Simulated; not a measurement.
# Ba2F2Zn2Sb, a composed functional: a self-consistent calculation at fixed positions

Program: an electronic-structure code (development build), plane waves with its own PAW datasets. The cell is a crystal's, with a point defect. It was generated, and needn't be a real material.

## Input

Lengths are in Å, energies in eV and positions fractional. Keys for the starting density, mixing and convergence are left out.

```yaml
crystal:
  lattice:
    - [4.603161, -0.014307, -0.002831]
    - [-0.014307, 4.465182, 0.10498]
    - [-0.006237, 0.231299, 9.933172]
  atoms:
    - { symbol: Ba, position: [0.744588, 0.724251, 0.370812] }
    - { symbol: Ba, position: [0.260112, 0.270218, 0.606565] }
    - { symbol: F, position: [0.134249, 0.772668, 0.492522] }
    - { symbol: F, position: [0.683562, 0.248652, 0.491894] }
    - { symbol: Zn, position: [0.208513, 0.654455, 0.993324] }
    - { symbol: Zn, position: [0.765805, 0.212128, 0.990372] }
    - { symbol: Sb, position: [0.272745, 0.239208, 0.169288] }
kpoints:
  mp_grid: { grid: [3, 3, 1], shift: [0, 0, 0] }
magnetization:
  spin_polarized: false
scf:
  occupations: { method: cold, width: 0.0458 }
hamiltonian:
  pseudopotentials: { kind: paw }
  xc:
    exchange: pbe
    correlation: pbe
    exx: { coeff: 0.151, omega: 0.106 }
basis:
  ecutwfc: 420
```

## Result

The hybrid ran on the mesh above. Its free energy and density were then corrected to a 4×4×2 mesh, by adding the change that a PBE run showed between the two meshes.

- Free energy: -26651.2542 eV per cell, -3807.3220 eV per atom (its zero depends on the PAW datasets)
- Valence electrons: 73
- k-points at the start of the run: 5
- Spin: not polarised

Electrons near each atom are the smooth valence density's integral over a sphere (radii in Å: Ba 1.40, F 0.96, Zn 1.40, Sb 1.40). The spheres may overlap, only waves up to 11 Å⁻¹ are summed, and the values aren't ionic charges.

| Atom | Electrons |
|---|---|
| Ba 1 | 7.49 |
| Ba 2 | 7.40 |
| F 3 | 6.79 |
| F 4 | 6.79 |
| Zn 5 | 10.99 |
| Zn 6 | 10.89 |
| Sb 7 | 13.16 |

Long-wave Fourier components of the smooth valence density, as its integral over the cell times exp(-iG·r), in electrons:

| h k l | d, Å | Re | Im |
|---|---|---|---|
| 0 0 1 | 9.925 | 3.38 | -12.9 |
| 0 0 2 | 4.963 | 27.9 | -6.36 |
| 1 0 0 | 4.603 | 3.06 | -10.2 |
| 0 1 0 | 4.462 | -3.22 | -13.1 |
| 1 0 -1 | 4.178 | 4.07 | -7.07 |
| 1 0 1 | 4.174 | -1.11 | -4.12 |
| 0 1 1 | 4.142 | -5.01 | -6.77 |
| 0 1 -1 | 4.000 | -0.17 | -5.50 |
| 0 1 2 | 3.398 | -18.6 | 1.80 |
| 1 0 -2 | 3.377 | 22.4 | 3.40 |
| 1 0 2 | 3.373 | -11.6 | 6.80 |
| 0 0 3 | 3.308 | 0.95 | 2.58 |
| 0 1 -2 | 3.243 | 12.8 | 3.30 |
| 1 -1 0 | 3.214 | -8.52 | -3.08 |

This state isn't known to be the ground state.
